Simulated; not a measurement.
# Cl6K2Ti, PBEsol +U: a self-consistent calculation at fixed positions

Program: an electronic-structure code (development build), plane waves with its own PAW datasets. The cell is strained, with displaced atoms. It was generated, and needn't be a real material.

## Input

Lengths are in Å, energies in eV and positions fractional. Keys for the starting density, mixing and convergence are left out.

```yaml
crystal:
  lattice:
    - [-0.02795, 4.777666, 4.913872]
    - [4.918346, -0.135387, 5.021309]
    - [4.866795, 4.833552, -0.083836]
  atoms:
    - { symbol: Cl, position: [0.7615, 0.234073, 0.24896] }
    - { symbol: Cl, position: [0.234342, 0.751486, 0.24991] }
    - { symbol: Cl, position: [0.241031, 0.756087, 0.759284] }
    - { symbol: Cl, position: [0.756201, 0.24069, 0.767187] }
    - { symbol: Cl, position: [0.238687, 0.236146, 0.765344] }
    - { symbol: Cl, position: [0.763597, 0.758153, 0.240164] }
    - { symbol: K, position: [0.245104, 0.250749, 0.247135] }
    - { symbol: K, position: [0.753572, 0.755165, 0.742564] }
    - { symbol: Ti, position: [0.996486, 0.998925, 0.008331] }
kpoints:
  mp_grid: { grid: [3, 3, 3], shift: [0.0, 0.0, 0.0] }
magnetization:
  spin_polarized: false
scf:
  occupations: { method: tetrahedron }
hamiltonian:
  pseudopotentials: { kind: paw }
  xc: pbesol
  hubbard:
    projectors: all-electron-ortho-atomic
    sites: [{ species: Ti, l: d, u_eff: 4.86 }]
basis:
  ecutwfc: 420
```

## Result

- Free energy: -11882.6968 eV per cell, -1320.2996 eV per atom (its zero depends on the PAW datasets)
- Valence electrons: 72
- k-points at the start of the run: 14
- Spin: not polarised

Electrons near each atom are the smooth valence density's integral over a sphere (radii in Å: Cl 1.28, K 1.40, Ti 1.40). The spheres may overlap, only waves up to 11 Å⁻¹ are summed, and the values aren't ionic charges.

| Atom | Electrons |
|---|---|
| Cl 1 | 6.22 |
| Cl 2 | 6.22 |
| Cl 3 | 6.20 |
| Cl 4 | 6.22 |
| Cl 5 | 6.21 |
| Cl 6 | 6.22 |
| K 7 | 7.78 |
| K 8 | 7.78 |
| Ti 9 | 10.91 |

Eigenvalues of the Hubbard occupation matrices (for one spin):

- Ti 9 3d: 0.13 0.13 0.14 0.37 0.38

Long-wave Fourier components of the smooth valence density, as its integral over the cell times exp(-iG·r), in electrons:

| h k l | d, Å | Re | Im |
|---|---|---|---|
| 0 1 0 | 5.804 | 12.2 | 0.13 |
| 0 0 1 | 5.723 | 11.6 | -0.56 |
| 1 0 0 | 5.639 | 12.7 | 0.21 |
| 1 1 1 | 5.595 | 11.7 | -0.22 |
| 1 1 0 | 5.007 | 6.72 | 1.21 |
| 0 1 1 | 4.906 | 6.58 | -0.99 |
| 1 0 1 | 4.870 | 6.60 | -1.17 |
| 0 1 -1 | 3.560 | 10.8 | -0.61 |
| 1 2 1 | 3.512 | 10.8 | -0.27 |
| 1 0 -1 | 3.497 | 10.8 | 0.73 |
| 1 -1 0 | 3.485 | 10.8 | 0.46 |
| 1 1 2 | 3.429 | 10.7 | 0.45 |
| 2 1 1 | 3.425 | 10.8 | 0.01 |
| 1 2 0 | 3.047 | 5.53 | 0.26 |

This state isn't known to be the ground state.
